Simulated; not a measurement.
# FePd, a composed functional: a self-consistent calculation at fixed positions

Program: an electronic-structure code (development build), plane waves with its own PAW datasets. The cell is a known structure type with other elements put in, then strained and with its atoms displaced. It was generated, and needn't be a real material.

## Input

Lengths are in Å, energies in eV and positions fractional. Keys for the starting density, mixing and convergence are left out.

```yaml
crystal:
  lattice:
    - [2.812351, 0.008407, -0.013928]
    - [0.008407, 2.781788, 0.004342]
    - [-0.017355, 0.005411, 3.412949]
  atoms:
    - { symbol: Fe, position: [0.004907, 0.009368, 0.020458], spin: 4.0 }
    - { symbol: Pd, position: [0.517709, 0.521941, 0.488749], spin: 1.0 }
kpoints:
  mp_grid: { grid: [6, 6, 5], shift: [0.0, 0.5, 0.5] }
magnetization:
  spin_polarized: true
scf:
  occupations: { method: fermi_dirac, width: 0.0196 }
hamiltonian:
  pseudopotentials: { kind: paw }
  xc: { exchange: r2scan, correlation: pbesol }
basis:
  ecutwfc: 500
```

## Result

- Free energy: -11484.0160 eV per cell, -5742.0080 eV per atom (its zero depends on the PAW datasets)
- Energy extrapolated to zero smearing: -11484.0150 eV per cell
- Valence electrons: 34
- k-points at the start of the run: 90
- Spin: collinear
- Total spin moment of the cell: about 3.6 μB

Electrons near each atom are the smooth valence density's integral over a sphere (radii in Å: Fe 1.40, Pd 1.40). The spheres may overlap, only waves up to 11 Å⁻¹ are summed, and the values aren't ionic charges. The spin moments are the program's own, from other spheres that don't overlap.

| Atom | Electrons | Spin moment, μB |
|---|---|---|
| Fe 1 | 15.60 | 3.32 |
| Pd 2 | 17.64 | 0.40 |

Long-wave Fourier components of the smooth valence density, as the integral over the cell of the density times exp(-iG·r), in electrons:

| h k l | d, Å | Re | Im |
|---|---|---|---|
| 0 0 1 | 3.413 | -0.69 | -2.48 |
| 1 0 0 | 2.812 | -0.07 | 0.90 |
| 0 1 0 | 2.782 | -0.02 | 0.87 |
| 1 0 -1 | 2.181 | 17.3 | -0.63 |
| 1 0 1 | 2.160 | 17.1 | -1.76 |
| 0 1 1 | 2.160 | 17.0 | -2.23 |
| 0 1 -1 | 2.153 | 17.0 | -1.07 |
| 1 1 0 | 1.984 | 15.3 | -2.54 |
| 1 -1 0 | 1.972 | 15.5 | 0.42 |
| 1 1 -1 | 1.719 | 1.74 | 2.07 |
| 1 -1 -1 | 1.714 | 1.38 | 1.36 |
| 1 1 1 | 1.711 | 1.38 | -0.54 |
| 0 0 2 | 1.706 | 12.4 | -1.02 |
| 1 -1 1 | 1.700 | 1.48 | -1.25 |

This state isn't known to be the ground state.
